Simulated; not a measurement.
# Fe4C4O12, PBE +U: a self-consistent calculation at fixed positions

Program: an electronic-structure code (development build), plane waves with its own PAW datasets. The cell matches entry 9015167 of the Crystallography Open Database, at 0.973 times its volume per atom.

## Input

Lengths are in Å, energies in eV and positions fractional. Keys for the starting density, mixing and convergence are left out.

```yaml
crystal:
  lattice:
    - [0.0, 2.58499178, 8.89722893]
    - [-2.23867358, -1.2925058, 8.89722893]
    - [2.23867358, -1.2925058, 8.89722893]
  atoms:
    - { symbol: Fe, position: [0.0, 0.0, 0.0], spin: 4.0 }
    - { symbol: Fe, position: [0.5, 0.5, 0.5], spin: 4.0 }
    - { symbol: Fe, position: [0.25, 0.25, 0.25], spin: 4.0 }
    - { symbol: Fe, position: [0.75, 0.75, 0.75], spin: 4.0 }
    - { symbol: C, position: [0.125, 0.125, 0.125] }
    - { symbol: C, position: [0.625, 0.625, 0.625] }
    - { symbol: C, position: [0.375, 0.375, 0.375] }
    - { symbol: C, position: [0.875, 0.875, 0.875] }
    - { symbol: O, position: [0.125, 0.8471, 0.4029] }
    - { symbol: O, position: [0.625, 0.3471, 0.9029] }
    - { symbol: O, position: [0.4029, 0.125, 0.8471] }
    - { symbol: O, position: [0.9029, 0.625, 0.3471] }
    - { symbol: O, position: [0.3471, 0.9029, 0.625] }
    - { symbol: O, position: [0.8471, 0.4029, 0.125] }
    - { symbol: O, position: [0.375, 0.6529, 0.0971] }
    - { symbol: O, position: [0.875, 0.1529, 0.5971] }
    - { symbol: O, position: [0.0971, 0.375, 0.6529] }
    - { symbol: O, position: [0.5971, 0.875, 0.1529] }
    - { symbol: O, position: [0.1529, 0.5971, 0.875] }
    - { symbol: O, position: [0.6529, 0.0971, 0.375] }
kpoints:
  mp_grid: { grid: [5, 5, 5], shift: [0.5, 0.5, 0.5] }
magnetization:
  spin_polarized: true
scf:
  occupations: { method: methfessel_paxton, width: 0.0691 }
hamiltonian:
  pseudopotentials: { kind: paw }
  xc: pbe
  hubbard:
    projectors: all-electron-ortho-atomic
    sites: [{ species: Fe, l: d, u_eff: 4.67 }]
total_charge: -1
basis:
  ecutwfc: 420
```

## Result

- Free energy: -25703.9991 eV per cell, -1285.2000 eV per atom (its zero depends on the PAW datasets)
- Energy extrapolated to zero smearing: -25703.9989 eV per cell
- Valence electrons: 153
- k-points at the start of the run: 63 (the crystal's symmetry wasn't imposed)
- Spin: collinear
- Total spin moment of the cell: about 15.0 μB

Electrons near each atom are the smooth valence density's integral over a sphere (radii in Å: Fe 1.40, C 1.06, O 0.95). The spheres may overlap, only waves up to 11 Å⁻¹ are summed, and the values aren't ionic charges. The spin moments are the program's own, from other spheres that don't overlap.

| Atom | Electrons | Spin moment, μB |
|---|---|---|
| Fe 1 | 16.39 | 3.21 |
| Fe 2 | 16.39 | 3.21 |
| Fe 3 | 16.39 | 3.21 |
| Fe 4 | 16.39 | 3.21 |
| C 5 | 6.59 | -0.01 |
| C 6 | 6.59 | -0.01 |
| C 7 | 6.59 | -0.01 |
| C 8 | 6.59 | -0.01 |
| O 9 | 6.17 | 0.05 |
| O 10 | 6.17 | 0.05 |
| O 11 | 6.17 | 0.05 |
| O 12 | 6.17 | 0.05 |
| O 13 | 6.17 | 0.05 |
| O 14 | 6.17 | 0.05 |
| O 15 | 6.17 | 0.05 |
| O 16 | 6.17 | 0.05 |
| O 17 | 6.17 | 0.05 |
| O 18 | 6.17 | 0.05 |
| O 19 | 6.17 | 0.05 |
| O 20 | 6.17 | 0.05 |

Long-wave Fourier components of the smooth valence density, as its integral over the cell times exp(-iG·r), in electrons:

| h k l | d, Å | Re | Im |
|---|---|---|---|
| 1 0 1 | 3.724 | -0.05 | 0.00 |
| 1 1 0 | 3.724 | 0.05 | 0.00 |
| 1 1 2 | 3.353 | 26.5 | 0.00 |
| 1 2 1 | 3.353 | 26.5 | 0.00 |
| 2 1 1 | 3.353 | 26.9 | 0.00 |
| 2 3 3 | 2.529 | 57.8 | 0.00 |
| 3 2 3 | 2.529 | 58.2 | 0.00 |
| 3 3 2 | 2.529 | 58.2 | 0.00 |
| 1 0 -1 | 2.239 | 24.8 | 0.00 |
| 1 -1 0 | 2.239 | 24.8 | 0.00 |
| 0 1 -1 | 2.239 | 24.6 | 0.00 |
| 4 4 4 | 2.224 | -9.96 | 0.00 |
| 3 4 3 | 2.199 | 0.14 | 0.00 |
| 3 3 4 | 2.199 | -0.14 | 0.00 |

This state isn't known to be the ground state.
